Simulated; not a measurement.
# CrF6K2Na, a composed functional: a self-consistent calculation at fixed positions

Program: an electronic-structure code (development build), plane waves with its own PAW datasets. The cell matches entry 1518171 of the Crystallography Open Database, at 1.024 times its volume per atom.

## Input

Lengths are in Å, energies in eV and positions fractional. Keys for the starting density, mixing and convergence are left out.

```yaml
crystal:
  lattice:
    - [0.0, 4.170143, 4.170143]
    - [4.170143, 0.0, 4.170143]
    - [4.170143, 4.170143, 0.0]
  atoms:
    - { symbol: Cr, position: [0.0, 0.0, 0.0] }
    - { symbol: F, position: [0.7707, 0.2293, 0.2293] }
    - { symbol: F, position: [0.2293, 0.7707, 0.2293] }
    - { symbol: F, position: [0.2293, 0.7707, 0.7707] }
    - { symbol: F, position: [0.7707, 0.2293, 0.7707] }
    - { symbol: F, position: [0.2293, 0.2293, 0.7707] }
    - { symbol: F, position: [0.7707, 0.7707, 0.2293] }
    - { symbol: K, position: [0.25, 0.25, 0.25] }
    - { symbol: K, position: [0.75, 0.75, 0.75] }
    - { symbol: Na, position: [0.5, 0.5, 0.5] }
kpoints:
  mp_grid: { grid: [2, 2, 2], shift: [0, 0, 0] }
magnetization:
  spin_polarized: false
scf:
  occupations: { method: fermi_dirac }
hamiltonian:
  pseudopotentials: { kind: paw }
  xc:
    exchange: hjs_pbesol
    correlation: pbesol
    exx: { coeff: 0.203, omega: 0.168 }
basis:
  ecutwfc: 420
```

## Result

The hybrid ran on the mesh above. Its free energy and density were then corrected to a 4×4×4 mesh, by adding the change that a PBEsol run showed between the two meshes.

- Free energy: -12699.4915 eV per cell, -1269.9492 eV per atom (its zero depends on the PAW datasets)
- Valence electrons: 83
- k-points at the start of the run: 3
- Spin: not polarised

Electrons near each atom are the smooth valence density's integral over a sphere (radii in Å: Cr 1.40, F 0.96, K 1.40, Na 1.40). The spheres may overlap, only waves up to 11 Å⁻¹ are summed, and the values aren't ionic charges.

| Atom | Electrons |
|---|---|
| Cr 1 | 14.37 |
| F 2 | 6.74 |
| F 3 | 6.74 |
| F 4 | 6.74 |
| F 5 | 6.74 |
| F 6 | 6.74 |
| F 7 | 6.74 |
| K 8 | 7.80 |
| K 9 | 7.80 |
| Na 10 | 8.48 |

Long-wave Fourier components of the smooth valence density, as its integral over the cell times exp(-iG·r), in electrons:

| h k l | d, Å | Re | Im |
|---|---|---|---|
| 0 0 1 | 4.815 | 8.78 | 0.00 |
| 0 1 0 | 4.815 | 8.78 | 0.00 |
| 1 0 0 | 4.815 | 8.78 | 0.00 |
| 1 1 1 | 4.815 | 8.78 | 0.00 |
| 0 1 1 | 4.170 | 18.5 | 0.00 |
| 1 0 1 | 4.170 | 18.5 | 0.00 |
| 1 1 0 | 4.170 | 18.5 | 0.00 |
| 0 1 -1 | 2.949 | 15.4 | 0.00 |
| 1 0 -1 | 2.949 | 15.4 | 0.00 |
| 1 1 2 | 2.949 | 15.4 | 0.00 |
| 1 2 1 | 2.949 | 15.4 | 0.00 |
| 1 -1 0 | 2.949 | 15.4 | 0.00 |
| 2 1 1 | 2.949 | 15.4 | 0.00 |
| 1 1 -1 | 2.515 | 0.77 | 0.00 |

This state isn't known to be the ground state.
